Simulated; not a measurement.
# Co4N2KRh2P2, PBE: a self-consistent calculation at fixed positions

Program: an electronic-structure code (development build), plane waves with its own PAW datasets. The cell is a stack of two films. It was generated, and needn't be a real material.

## Input

Lengths are in Å, energies in eV and positions fractional. Keys for the starting density, mixing and convergence are left out.

```yaml
crystal:
  lattice:
    - [4.188041, -0.069841, 0.018152]
    - [0.055427, -3.571929, 0.006072]
    - [0.047656, -0.020087, 10.890826]
  atoms:
    - { symbol: Co, position: [0.629712, 0.844689, 0.133724] }
    - { symbol: Co, position: [0.47847, 0.386525, 0.314199] }
    - { symbol: Co, position: [0.95833, 0.882947, 0.308704] }
    - { symbol: Co, position: [0.078703, 0.419385, 0.121895] }
    - { symbol: "N", position: [0.258745, 0.908457, 0.047336] }
    - { symbol: "N", position: [0.769513, 0.356404, 0.222268] }
    - { symbol: K, position: [0.220146, 0.300317, 0.613686] }
    - { symbol: Rh, position: [0.781421, 0.245051, 0.918039] }
    - { symbol: Rh, position: [0.276726, 0.709462, 0.906912] }
    - { symbol: P, position: [0.763963, 0.726271, 0.794808] }
    - { symbol: P, position: [0.727267, 0.742751, 0.456118] }
kpoints:
  mp_grid: { grid: [4, 5, 2], shift: [0.0, 0.5, 0.5] }
magnetization:
  spin_polarized: false
scf:
  occupations: { method: fermi_dirac }
  lower_state_search: "off"
hamiltonian:
  pseudopotentials: { kind: paw }
  xc: pbe
basis:
  ecutwfc: 420
```

## Result

- Free energy: -37124.4370 eV per cell, -3374.9488 eV per atom (its zero depends on the PAW datasets)
- Energy extrapolated to zero smearing: -37124.2895 eV per cell
- Valence electrons: 131
- k-points at the start of the run: 20
- Spin: not polarised

Electrons near each atom are the smooth valence density's integral over a sphere (radii in Å: Co 1.39, N 1.02, K 1.40, Rh 1.40, P 1.39). The spheres may overlap, only waves up to 11 Å⁻¹ are summed, and the values aren't ionic charges.

| Atom | Electrons |
|---|---|
| Co 1 | 17.13 |
| Co 2 | 17.60 |
| Co 3 | 17.08 |
| Co 4 | 17.45 |
| N 5 | 5.15 |
| N 6 | 5.34 |
| K 7 | 7.88 |
| Rh 8 | 16.56 |
| Rh 9 | 17.03 |
| P 10 | 5.06 |
| P 11 | 4.86 |

Long-wave Fourier components of the smooth valence density, as its integral over the cell times exp(-iG·r), in electrons:

| h k l | d, Å | Re | Im |
|---|---|---|---|
| 0 0 1 | 10.890 | 34.2 | -34.8 |
| 0 0 2 | 5.445 | -9.27 | 9.64 |
| 1 0 0 | 4.186 | 4.14 | 5.01 |
| 1 0 1 | 3.919 | 13.0 | 1.04 |
| 1 0 -1 | 3.896 | -7.22 | 2.02 |
| 0 0 3 | 3.630 | 2.98 | 18.7 |
| 0 1 0 | 3.571 | -8.58 | 2.92 |
| 0 1 1 | 3.396 | 2.08 | 6.90 |
| 0 1 -1 | 3.389 | -4.84 | 4.84 |
| 1 0 2 | 3.333 | -4.76 | -12.6 |
| 1 0 -2 | 3.305 | 5.98 | -3.83 |
| 0 1 2 | 2.990 | -0.53 | 1.64 |
| 0 1 -2 | 2.981 | 3.89 | -1.95 |
| 1 1 0 | 2.761 | 6.41 | 11.5 |

This state isn't known to be the ground state.
